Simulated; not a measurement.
# N3F9, a composed functional: a self-consistent calculation at fixed positions

Program: an electronic-structure code (development build), plane waves with its own PAW datasets. The cell is a known structure type with other elements put in, at an estimated volume. It was generated, and needn't be a real material.

## Input

Lengths are in Å, energies in eV and positions fractional. Keys for the starting density, mixing and convergence are left out.

```yaml
crystal:
  lattice:
    - [4.789715, 0.0, 0.0]
    - [-2.394858, 4.14802, 0.0]
    - [0.0, 0.0, 6.072154]
  atoms:
    - { symbol: "N", position: [0.0, 0.0, 0.0] }
    - { symbol: "N", position: [0.3333, 0.6667, 0.667] }
    - { symbol: "N", position: [0.6667, 0.3333, 0.333] }
    - { symbol: F, position: [0.667, 0.667, 0.5] }
    - { symbol: F, position: [0.333, 0.0, 0.5] }
    - { symbol: F, position: [0.0, 0.333, 0.5] }
    - { symbol: F, position: [0.167, 0.833, 0.167] }
    - { symbol: F, position: [0.167, 0.334, 0.167] }
    - { symbol: F, position: [0.666, 0.833, 0.167] }
    - { symbol: F, position: [0.833, 0.167, 0.833] }
    - { symbol: F, position: [0.334, 0.167, 0.833] }
    - { symbol: F, position: [0.833, 0.666, 0.833] }
kpoints:
  mp_grid: { grid: [4, 4, 3], shift: [0.0, 0.0, 0.5] }
magnetization:
  spin_polarized: false
scf:
  occupations: { method: fermi_dirac }
  lower_state_search: "off"
hamiltonian:
  pseudopotentials: { kind: paw }
  xc:
    exchange: { pbe: { weight: 1.0, kappa: 0.891, mu: 0.2254 } }
    correlation: pbe
basis:
  ecutwfc: 420
```

## Result

- Free energy: -8400.9841 eV per cell, -700.0820 eV per atom (its zero depends on the PAW datasets)
- Energy extrapolated to zero smearing: -8400.7982 eV per cell
- Valence electrons: 78
- k-points at the start of the run: 17
- Spin: not polarised

Electrons near each atom are the smooth valence density's integral over a sphere (radii in Å: N 1.02, F 0.96). The spheres may overlap, only waves up to 11 Å⁻¹ are summed, and the values aren't ionic charges.

| Atom | Electrons |
|---|---|
| N 1 | 4.39 |
| N 2 | 3.93 |
| N 3 | 3.93 |
| F 4 | 6.44 |
| F 5 | 6.44 |
| F 6 | 6.44 |
| F 7 | 6.51 |
| F 8 | 6.51 |
| F 9 | 6.51 |
| F 10 | 6.51 |
| F 11 | 6.51 |
| F 12 | 6.51 |

Long-wave Fourier components of the smooth valence density, as its integral over the cell times exp(-iG·r), in electrons:

| h k l | d, Å | Re | Im |
|---|---|---|---|
| 0 0 1 | 6.072 | 0.13 | 0.00 |
| 0 1 0 | 4.148 | 5.96 | 0.00 |
| 1 0 0 | 4.148 | 5.96 | 0.00 |
| 1 -1 0 | 4.148 | 5.96 | 0.00 |
| 0 1 1 | 3.425 | 11.1 | 0.00 |
| 0 1 -1 | 3.425 | 3.87 | 0.00 |
| 1 0 1 | 3.425 | 3.87 | 0.00 |
| 1 0 -1 | 3.425 | 11.1 | 0.00 |
| 1 -1 1 | 3.425 | 11.1 | 0.00 |
| 1 -1 -1 | 3.425 | 3.87 | 0.00 |
| 0 0 2 | 3.036 | -0.40 | 0.00 |
| 0 1 2 | 2.450 | 11.7 | 0.00 |
| 0 1 -2 | 2.450 | -9.51 | 0.00 |
| 1 0 2 | 2.450 | -9.51 | 0.00 |

This state isn't known to be the ground state.
